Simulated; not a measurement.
# K2Rh2Cl6, PBEsol: a self-consistent calculation at fixed positions

Program: an electronic-structure code (development build), plane waves with its own PAW datasets. The cell is a known structure type with other elements put in, at an estimated volume. It was generated, and needn't be a real material.

## Input

Lengths are in Å, energies in eV and positions fractional. Keys for the starting density, mixing and convergence are left out.

```yaml
crystal:
  lattice:
    - [6.970475, 0.0, 0.0]
    - [-3.485238, 6.03661, 0.0]
    - [0.0, 0.0, 5.837685]
  atoms:
    - { symbol: K, position: [0.3333, 0.6667, 0.75] }
    - { symbol: K, position: [0.6666, 0.3333, 0.25] }
    - { symbol: Rh, position: [0.0, 0.0, 0.0] }
    - { symbol: Rh, position: [0.0, 0.0, 0.5] }
    - { symbol: Cl, position: [0.1545, 0.8455, 0.25] }
    - { symbol: Cl, position: [0.309, 0.1545, 0.75] }
    - { symbol: Cl, position: [0.1545, 0.309, 0.25] }
    - { symbol: Cl, position: [0.8455, 0.1545, 0.75] }
    - { symbol: Cl, position: [0.691, 0.8455, 0.25] }
    - { symbol: Cl, position: [0.8455, 0.691, 0.75] }
kpoints:
  mp_grid: { grid: [3, 3, 3], shift: [0.0, 0.0, 0.0] }
magnetization:
  spin_polarized: false
scf:
  occupations: { method: fermi_dirac }
  lower_state_search: "off"
hamiltonian:
  pseudopotentials: { kind: paw }
  xc: pbesol
basis:
  ecutwfc: 420
```

## Result

- Free energy: -22083.8616 eV per cell, -2208.3862 eV per atom (its zero depends on the PAW datasets)
- Energy extrapolated to zero smearing: -22083.7381 eV per cell
- Valence electrons: 94
- k-points at the start of the run: 8
- Spin: not polarised

Electrons near each atom are the smooth valence density's integral over a sphere (radii in Å: K 1.40, Rh 1.40, Cl 1.28). The spheres may overlap, only waves up to 11 Å⁻¹ are summed, and the values aren't ionic charges.

| Atom | Electrons |
|---|---|
| K 1 | 7.78 |
| K 2 | 7.78 |
| Rh 3 | 16.49 |
| Rh 4 | 16.49 |
| Cl 5 | 6.29 |
| Cl 6 | 6.29 |
| Cl 7 | 6.29 |
| Cl 8 | 6.29 |
| Cl 9 | 6.29 |
| Cl 10 | 6.29 |

Long-wave Fourier components of the smooth valence density, as its integral over the cell times exp(-iG·r), in electrons:

| h k l | d, Å | Re | Im |
|---|---|---|---|
| 0 1 0 | 6.037 | 31.6 | 0.00 |
| 1 0 0 | 6.037 | 31.6 | 0.00 |
| 1 -1 0 | 6.037 | 31.6 | 0.00 |
| 0 1 1 | 4.196 | -3.91 | 0.00 |
| 0 1 -1 | 4.196 | 3.91 | 0.00 |
| 1 0 1 | 4.196 | 3.91 | 0.00 |
| 1 0 -1 | 4.196 | -3.91 | 0.00 |
| 1 -1 1 | 4.196 | -3.91 | 0.00 |
| 1 -1 -1 | 4.196 | 3.91 | 0.00 |
| 1 1 0 | 3.485 | 27.0 | 0.00 |
| 1 -2 0 | 3.485 | 27.0 | 0.00 |
| 2 -1 0 | 3.485 | 27.0 | 0.01 |
| 0 2 0 | 3.018 | 6.12 | 0.00 |
| 2 0 0 | 3.018 | 6.12 | 0.00 |

This state isn't known to be the ground state.
